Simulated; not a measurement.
# S4Cr2Cu2, r2SCAN: a self-consistent calculation at fixed positions

Program: an electronic-structure code (development build), plane waves with its own PAW datasets. The cell matches entry 1537383 of the Crystallography Open Database, at 1.027 times its volume per atom.

## Input

Lengths are in Å, energies in eV and positions fractional. Keys for the starting density, mixing and convergence are left out.

```yaml
crystal:
  lattice:
    - [1.76162993, 1.01707391, 6.34630714]
    - [-1.76162993, 1.01707391, 6.34630714]
    - [0.0, -4.06831583, 12.69261428]
  atoms:
    - { symbol: S, position: [0.26, 0.26, 0.13] }
    - { symbol: S, position: [0.26, 0.26, 0.63] }
    - { symbol: Cr, position: [0.86, 0.86, 0.43] }
    - { symbol: Cr, position: [0.86, 0.86, 0.93] }
    - { symbol: S, position: [0.13, 0.13, 0.065] }
    - { symbol: S, position: [0.13, 0.13, 0.565] }
    - { symbol: Cu, position: [0.0, 0.0, 0.0] }
    - { symbol: Cu, position: [0.0, 0.0, 0.5] }
kpoints:
  mp_grid: { grid: [6, 6, 3], shift: [0.0, 0.0, 0.0] }
magnetization:
  spin_polarized: true
scf:
  occupations: { method: fermi_dirac, width: 0.011 }
hamiltonian:
  pseudopotentials: { kind: paw }
  xc: r2scan
basis:
  ecutwfc: 500
```

## Result

- Free energy: -23653.9625 eV per cell, -2956.7453 eV per atom (its zero depends on the PAW datasets)
- Energy extrapolated to zero smearing: -23653.9625 eV per cell
- Valence electrons: 90
- k-points at the start of the run: 56 (the crystal's symmetry wasn't imposed)
- Spin: collinear
- Total spin moment of the cell: about 0.0 μB

Electrons near each atom are the smooth valence density's integral over a sphere (radii in Å: S 1.32, Cr 1.40, Cu 1.40). The spheres may overlap, only waves up to 11 Å⁻¹ are summed, and the values aren't ionic charges. The spin moments are the program's own, from other spheres that don't overlap.

| Atom | Electrons | Spin moment, μB |
|---|---|---|
| S 1 | 5.62 | -0.02 |
| S 2 | 5.62 | 0.02 |
| Cr 3 | 13.60 | -2.57 |
| Cr 4 | 13.60 | 2.57 |
| S 5 | 5.50 | -0.04 |
| S 6 | 5.50 | 0.04 |
| Cu 7 | 18.37 | 0.03 |
| Cu 8 | 18.37 | -0.03 |

Long-wave Fourier components of the smooth valence density, as its integral over the cell times exp(-iG·r), in electrons:

| h k l | d, Å | Re | Im |
|---|---|---|---|
| 1 1 2 | 6.346 | 7.63 | 15.4 |
| 2 2 4 | 3.173 | 36.0 | -8.58 |
| 0 1 0 | 3.013 | 44.5 | 5.36 |
| 1 0 0 | 3.013 | 44.5 | 5.36 |
| 0 0 2 | 3.013 | 44.5 | 5.38 |
| 0 1 2 | 2.906 | 20.1 | 13.8 |
| 1 0 2 | 2.906 | 20.1 | 13.8 |
| 1 1 0 | 2.906 | 20.1 | 13.8 |
| 1 1 4 | 2.569 | 11.4 | -6.60 |
| 1 2 2 | 2.569 | 11.3 | -6.60 |
| 2 1 2 | 2.569 | 11.3 | -6.60 |
| 1 2 4 | 2.381 | 18.3 | -15.4 |
| 2 1 4 | 2.381 | 18.3 | -15.4 |
| 2 2 2 | 2.381 | 18.2 | -15.4 |

This state isn't known to be the ground state.
